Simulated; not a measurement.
# GaS, PBE: a self-consistent calculation at fixed positions

Program: an electronic-structure code (development build), plane waves with its own PAW datasets. The cell is a known structure type with other elements put in, then strained and with its atoms displaced. It was generated, and needn't be a real material.

## Input

Lengths are in Å, energies in eV and positions fractional. Keys for the starting density, mixing and convergence are left out.

```yaml
crystal:
  lattice:
    - [0.001788, 2.513155, 2.557233]
    - [2.527453, -0.016597, 2.575618]
    - [2.49232, 2.496407, 0.018536]
  atoms:
    - { symbol: Ga, position: [0.977812, 0.013885, 0.989964] }
    - { symbol: S, position: [0.495183, 0.493694, 0.504136] }
kpoints:
  mp_grid: { grid: [6, 6, 6], shift: [0.5, 0.5, 0.5] }
magnetization:
  spin_polarized: false
scf:
  occupations: { method: fermi_dirac }
  lower_state_search: "off"
hamiltonian:
  pseudopotentials: { kind: paw }
  xc: pbe
basis:
  ecutwfc: 420
```

## Result

- Free energy: -4685.6954 eV per cell, -2342.8477 eV per atom (its zero depends on the PAW datasets)
- Energy extrapolated to zero smearing: -4685.6817 eV per cell
- Valence electrons: 19
- k-points at the start of the run: 108
- Spin: not polarised

Electrons near each atom are the smooth valence density's integral over a sphere (radii in Å: Ga 1.40, S 1.32). The spheres may overlap, only waves up to 11 Å⁻¹ are summed, and the values aren't ionic charges.

| Atom | Electrons |
|---|---|
| Ga 1 | 12.09 |
| S 2 | 5.48 |

Long-wave Fourier components of the smooth valence density, as its integral over the cell times exp(-iG·r), in electrons:

| h k l | d, Å | Re | Im |
|---|---|---|---|
| 0 1 0 | 2.944 | 6.38 | -0.88 |
| 1 1 1 | 2.918 | 6.36 | 0.91 |
| 1 0 0 | 2.916 | 6.33 | 1.16 |
| 0 0 1 | 2.890 | 6.39 | 0.62 |
| 1 1 0 | 2.557 | 10.1 | 0.56 |
| 1 0 1 | 2.513 | 9.82 | 1.64 |
| 0 1 1 | 2.509 | 9.97 | -0.17 |
| 1 2 1 | 1.804 | 6.80 | 0.21 |
| 2 1 1 | 1.792 | 6.54 | 1.63 |
| 0 1 -1 | 1.792 | 6.68 | -0.92 |
| 1 -1 0 | 1.787 | 6.55 | 1.42 |
| 1 0 -1 | 1.778 | 6.66 | 0.50 |
| 1 1 2 | 1.764 | 6.50 | 1.12 |
| 1 2 0 | 1.545 | 5.53 | -0.21 |

This state isn't known to be the ground state.
